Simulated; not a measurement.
# O2Rb2Fe2, B3LYP: a self-consistent calculation at fixed positions

Program: an electronic-structure code (development build), plane waves with its own PAW datasets. The cell is a known structure type with other elements put in, at an estimated volume. It was generated, and needn't be a real material.

## Input

Lengths are in Å, energies in eV and positions fractional. Keys for the starting density, mixing and convergence are left out.

```yaml
crystal:
  lattice:
    - [-5.005333, 0.0, 0.0]
    - [0.0, 0.0, 5.805439]
    - [0.0, 5.03781, 2.902719]
  atoms:
    - { symbol: O, position: [0.75, 0.1337, 0.7342] }
    - { symbol: O, position: [0.25, 0.8679, 0.2658] }
    - { symbol: Rb, position: [0.75, 0.6725, 0.655] }
    - { symbol: Rb, position: [0.25, 0.3275, 0.345] }
    - { symbol: Fe, position: [0.0, 0.0062, 0.0], spin: 4.0 }
    - { symbol: Fe, position: [0.5, 0.0062, 0.0], spin: -4.0 }
kpoints:
  mp_grid: { grid: [4, 4, 4], shift: [0, 0, 0] }
magnetization:
  spin_polarized: true
scf:
  occupations: { method: fermi_dirac }
hamiltonian:
  pseudopotentials: { kind: paw }
  xc: b3lyp
basis:
  ecutwfc: 420
```

## Result

- Free energy: -16671.1790 eV per cell, -2778.5298 eV per atom (its zero depends on the PAW datasets)
- Energy extrapolated to zero smearing: -16671.1790 eV per cell
- Valence electrons: 62
- k-points at the start of the run: 24
- Spin: collinear
- Total spin moment of the cell: about 0.0 μB

Electrons near each atom are the smooth valence density's integral over a sphere (radii in Å: O 0.95, Rb 1.40, Fe 1.40). The spheres may overlap, only waves up to 11 Å⁻¹ are summed, and the values aren't ionic charges. The spin moments are the program's own, from other spheres that don't overlap.

| Atom | Electrons | Spin moment, μB |
|---|---|---|
| O 1 | 5.73 | 0.00 |
| O 2 | 5.73 | 0.00 |
| Rb 3 | 7.47 | 0.00 |
| Rb 4 | 7.47 | 0.00 |
| Fe 5 | 16.11 | 2.57 |
| Fe 6 | 16.11 | -2.59 |

Long-wave Fourier components of the smooth valence density, as its integral over the cell times exp(-iG·r), in electrons:

| h k l | d, Å | Re | Im |
|---|---|---|---|
| 0 0 1 | 5.038 | 19.4 | 0.00 |
| 0 1 0 | 5.030 | 29.3 | -1.13 |
| 0 1 1 | 5.030 | 29.3 | -1.13 |
| 1 0 1 | 3.551 | -18.2 | 0.00 |
| 1 0 -1 | 3.551 | 18.3 | 0.00 |
| 1 1 0 | 3.548 | -1.56 | -0.03 |
| 1 1 1 | 3.548 | 1.54 | 0.03 |
| 1 -1 0 | 3.548 | 1.54 | -0.03 |
| 1 -1 -1 | 3.548 | -1.56 | 0.03 |
| 0 1 -1 | 2.907 | 23.1 | -0.84 |
| 0 1 2 | 2.907 | 23.1 | -0.84 |
| 0 2 1 | 2.903 | 38.9 | -1.82 |
| 0 0 2 | 2.519 | 10.3 | 0.00 |
| 0 2 0 | 2.515 | 15.8 | -1.57 |

This state isn't known to be the ground state. A hybrid can settle in a wrong state on a partly filled d or f shell, so these values are doubtful.
